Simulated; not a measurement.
# Pb2F2Cl2, PBE: a self-consistent calculation at fixed positions

Program: an electronic-structure code (development build), plane waves with its own PAW datasets. The cell is a slab in vacuum. It was generated, and needn't be a real material.

## Input

Lengths are in Å, energies in eV and positions fractional. Keys for the starting density, mixing and convergence are left out.

```yaml
crystal:
  lattice:
    - [8.260585, 0.0, 0.0]
    - [0.066625, 4.06044, 0.0]
    - [0.0, 0.0, 19.87203578]
  atoms:
    - { symbol: Pb, position: [0.942129, 0.248802, 0.50918601] }
    - { symbol: Pb, position: [0.400116, 0.780788, 0.54144744] }
    - { symbol: F, position: [0.107074, 0.728525, 0.48396282] }
    - { symbol: F, position: [0.244239, 0.259839, 0.57226325] }
    - { symbol: Cl, position: [0.401848, 0.247775, 0.42773675] }
    - { symbol: Cl, position: [0.708751, 0.770161, 0.46051053] }
kpoints:
  mp_grid: { grid: [2, 5, 1], shift: [0.0, 0.0, 0.0] }
magnetization:
  spin_polarized: false
scf:
  occupations: { method: methfessel_paxton, width: 0.2996 }
  lower_state_search: "off"
hamiltonian:
  pseudopotentials: { kind: paw }
  xc: pbe
efield:
  axis: 3
  dipole_correction: true
basis:
  ecutwfc: 420
```

## Result

- Free energy: -27591.5592 eV per cell, -4598.5932 eV per atom (its zero depends on the PAW datasets)
- Energy extrapolated to zero smearing: -27591.5594 eV per cell
- Valence electrons: 56
- k-points at the start of the run: 6
- Spin: not polarised

Electrons near each atom are the smooth valence density's integral over a sphere (radii in Å: Pb 1.40, F 0.96, Cl 1.28). The spheres may overlap, only waves up to 11 Å⁻¹ are summed, and the values aren't ionic charges.

| Atom | Electrons |
|---|---|
| Pb 1 | 11.69 |
| Pb 2 | 11.72 |
| F 3 | 6.62 |
| F 4 | 6.65 |
| Cl 5 | 6.10 |
| Cl 6 | 6.14 |

Long-wave Fourier components of the smooth valence density, as its integral over the cell times exp(-iG·r), in electrons:

| h k l | d, Å | Re | Im |
|---|---|---|---|
| 0 0 1 | 19.872 | -53.0 | 1.81 |
| 0 0 2 | 9.936 | 44.9 | -3.45 |
| 1 0 0 | 8.259 | 0.11 | -11.7 |
| 1 0 1 | 7.627 | 3.10 | 10.9 |
| 1 0 -1 | 7.627 | -5.13 | 10.0 |
| 0 0 3 | 6.624 | -33.7 | 4.74 |
| 1 0 2 | 6.352 | -4.05 | -7.52 |
| 1 0 -2 | 6.352 | 10.9 | -6.64 |
| 1 0 3 | 5.168 | 2.90 | 2.35 |
| 1 0 -3 | 5.168 | -16.1 | 2.70 |
| 0 0 4 | 4.968 | 21.8 | -5.43 |
| 1 0 4 | 4.257 | -0.27 | 3.31 |
| 1 0 -4 | 4.257 | 19.6 | 0.66 |
| 2 0 0 | 4.130 | 2.48 | 11.1 |

This state isn't known to be the ground state.
